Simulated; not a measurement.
# Ba2F2Zn2Sb2, r2SCAN: a self-consistent calculation at fixed positions

Program: an electronic-structure code (development build), plane waves with its own PAW datasets. The cell is strained, with displaced atoms. It was generated, and needn't be a real material.

## Input

Lengths are in Å, energies in eV and positions fractional. Keys for the starting density, mixing and convergence are left out.

```yaml
crystal:
  lattice:
    - [4.538241, -0.101912, -0.009976]
    - [-0.101912, 4.519626, -0.03934]
    - [-0.021981, -0.086677, 9.537729]
  atoms:
    - { symbol: Ba, position: [0.772317, 0.73344, 0.349224] }
    - { symbol: Ba, position: [0.187737, 0.270671, 0.677964] }
    - { symbol: F, position: [0.281614, 0.722601, 0.541652] }
    - { symbol: F, position: [0.807081, 0.250881, 0.478211] }
    - { symbol: Zn, position: [0.233133, 0.741938, 0.004101] }
    - { symbol: Zn, position: [0.75424, 0.17803, 0.013997] }
    - { symbol: Sb, position: [0.265008, 0.293205, 0.200616] }
    - { symbol: Sb, position: [0.657955, 0.813008, 0.828504] }
kpoints:
  mp_grid: { grid: [4, 4, 2], shift: [0.5, 0.0, 0.0] }
magnetization:
  spin_polarized: false
scf:
  occupations: { method: fermi_dirac }
  lower_state_search: "off"
hamiltonian:
  pseudopotentials: { kind: paw }
  xc: r2scan
basis:
  ecutwfc: 500
```

## Result

- Free energy: -33206.8258 eV per cell, -4150.8532 eV per atom (its zero depends on the PAW datasets)
- Energy extrapolated to zero smearing: -33206.8249 eV per cell
- Valence electrons: 88
- k-points at the start of the run: 16
- Spin: not polarised

Electrons near each atom are the smooth valence density's integral over a sphere (radii in Å: Ba 1.40, F 0.96, Zn 1.40, Sb 1.40). The spheres may overlap, only waves up to 11 Å⁻¹ are summed, and the values aren't ionic charges.

| Atom | Electrons |
|---|---|
| Ba 1 | 7.36 |
| Ba 2 | 7.37 |
| F 3 | 6.72 |
| F 4 | 6.73 |
| Zn 5 | 11.09 |
| Zn 6 | 11.16 |
| Sb 7 | 13.17 |
| Sb 8 | 13.32 |

Long-wave Fourier components of the smooth valence density, as its integral over the cell times exp(-iG·r), in electrons:

| h k l | d, Å | Re | Im |
|---|---|---|---|
| 0 0 1 | 9.537 | 11.5 | -0.71 |
| 0 0 2 | 4.768 | 9.92 | 0.23 |
| 1 0 0 | 4.535 | -2.10 | -1.69 |
| 0 1 0 | 4.516 | 2.73 | 0.44 |
| 0 1 -1 | 4.110 | 19.7 | -3.81 |
| 1 0 -1 | 4.103 | 2.79 | 4.06 |
| 1 0 1 | 4.087 | -11.3 | -3.56 |
| 0 1 1 | 4.053 | -6.61 | 7.84 |
| 0 1 -2 | 3.308 | 19.2 | -0.23 |
| 1 0 -2 | 3.294 | 26.8 | 8.06 |
| 1 0 2 | 3.278 | -17.5 | 1.07 |
| 1 -1 0 | 3.274 | -5.44 | 18.4 |
| 0 1 2 | 3.250 | -13.0 | 8.54 |
| 0 0 3 | 3.179 | -1.78 | 1.64 |

This state isn't known to be the ground state.
